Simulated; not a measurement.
# Tl4Sn2Hf2S8, a composed functional: a self-consistent calculation at fixed positions

Program: an electronic-structure code (development build), plane waves with its own PAW datasets. The cell is a known structure type with other elements put in, then strained and with its atoms displaced. It was generated, and needn't be a real material.

## Input

Lengths are in Å, energies in eV and positions fractional. Keys for the starting density, mixing and convergence are left out.

```yaml
crystal:
  lattice:
    - [-0.010355, 8.129909, -0.013878]
    - [7.627061, -4.074691, 0.009189]
    - [2.17983, 0.0079, -6.244518]
  atoms:
    - { symbol: Tl, position: [0.613714, 0.497072, 0.761256] }
    - { symbol: Tl, position: [0.101451, 0.508254, 0.726411] }
    - { symbol: Tl, position: [0.368037, 0.493773, 0.269801] }
    - { symbol: Tl, position: [0.886911, 0.498977, 0.305201] }
    - { symbol: Sn, position: [0.679226, 0.024392, 0.692672] }
    - { symbol: Sn, position: [0.353647, 0.010646, 0.283238] }
    - { symbol: Hf, position: [0.135885, 0.033102, 0.73788] }
    - { symbol: Hf, position: [0.893184, 0.007129, 0.242966] }
    - { symbol: S, position: [0.186619, 0.201919, 0.018051] }
    - { symbol: S, position: [0.016388, 0.802898, 0.486262] }
    - { symbol: S, position: [0.800508, 0.807418, 0.018788] }
    - { symbol: S, position: [0.999787, 0.18647, 0.500345] }
    - { symbol: S, position: [0.419485, 0.189242, 0.558864] }
    - { symbol: S, position: [0.202175, 0.781927, 0.970081] }
    - { symbol: S, position: [0.564349, 0.791198, 0.514815] }
    - { symbol: S, position: [0.766771, 0.185525, 0.048998] }
kpoints:
  mp_grid: { grid: [3, 3, 3], shift: [0.5, 0.0, 0.0] }
magnetization:
  spin_polarized: false
scf:
  occupations: { method: fermi_dirac, width: 0.06 }
  lower_state_search: "off"
hamiltonian:
  pseudopotentials: { kind: paw }
  xc: { exchange: { slater: 0.36, b88: 0.64 }, correlation: pbe }
basis:
  ecutwfc: 420
```

## Result

- Free energy: -95603.2216 eV per cell, -5975.2013 eV per atom (its zero depends on the PAW datasets)
- Energy extrapolated to zero smearing: -95603.2215 eV per cell
- Valence electrons: 180
- k-points at the start of the run: 14
- Spin: not polarised

Electrons near each atom are the smooth valence density's integral over a sphere (radii in Å: Tl 1.40, Sn 1.40, Hf 1.40, S 1.32). The spheres may overlap, only waves up to 11 Å⁻¹ are summed, and the values aren't ionic charges.

| Atom | Electrons |
|---|---|
| Tl 1 | 11.18 |
| Tl 2 | 11.18 |
| Tl 3 | 11.17 |
| Tl 4 | 11.19 |
| Sn 5 | 12.23 |
| Sn 6 | 12.09 |
| Hf 7 | 24.29 |
| Hf 8 | 24.27 |
| S 9 | 5.45 |
| S 10 | 5.39 |
| S 11 | 5.34 |
| S 12 | 5.60 |
| S 13 | 5.59 |
| S 14 | 5.22 |
| S 15 | 5.34 |
| S 16 | 5.34 |

Long-wave Fourier components of the smooth valence density, as its integral over the cell times exp(-iG·r), in electrons:

| h k l | d, Å | Re | Im |
|---|---|---|---|
| 0 1 0 | 7.197 | 39.9 | -8.19 |
| 1 -1 0 | 7.090 | 27.2 | 1.10 |
| 1 0 0 | 7.068 | 29.7 | -2.68 |
| 0 0 1 | 6.245 | -13.1 | 0.17 |
| 0 1 1 | 5.745 | 1.31 | -0.95 |
| 1 0 1 | 5.117 | 16.3 | -2.06 |
| 1 -1 -1 | 5.107 | -10.6 | 0.96 |
| 1 -1 1 | 4.355 | 17.0 | 0.89 |
| 1 0 -1 | 4.339 | -10.1 | 4.07 |
| 1 -2 0 | 4.138 | 21.4 | 6.24 |
| 1 1 0 | 4.126 | 15.4 | -2.13 |
| 0 1 -1 | 4.096 | -4.49 | 2.38 |
| 2 -1 0 | 4.065 | -12.7 | -0.64 |
| 1 -2 -1 | 4.010 | -8.93 | -4.30 |

This state isn't known to be the ground state.
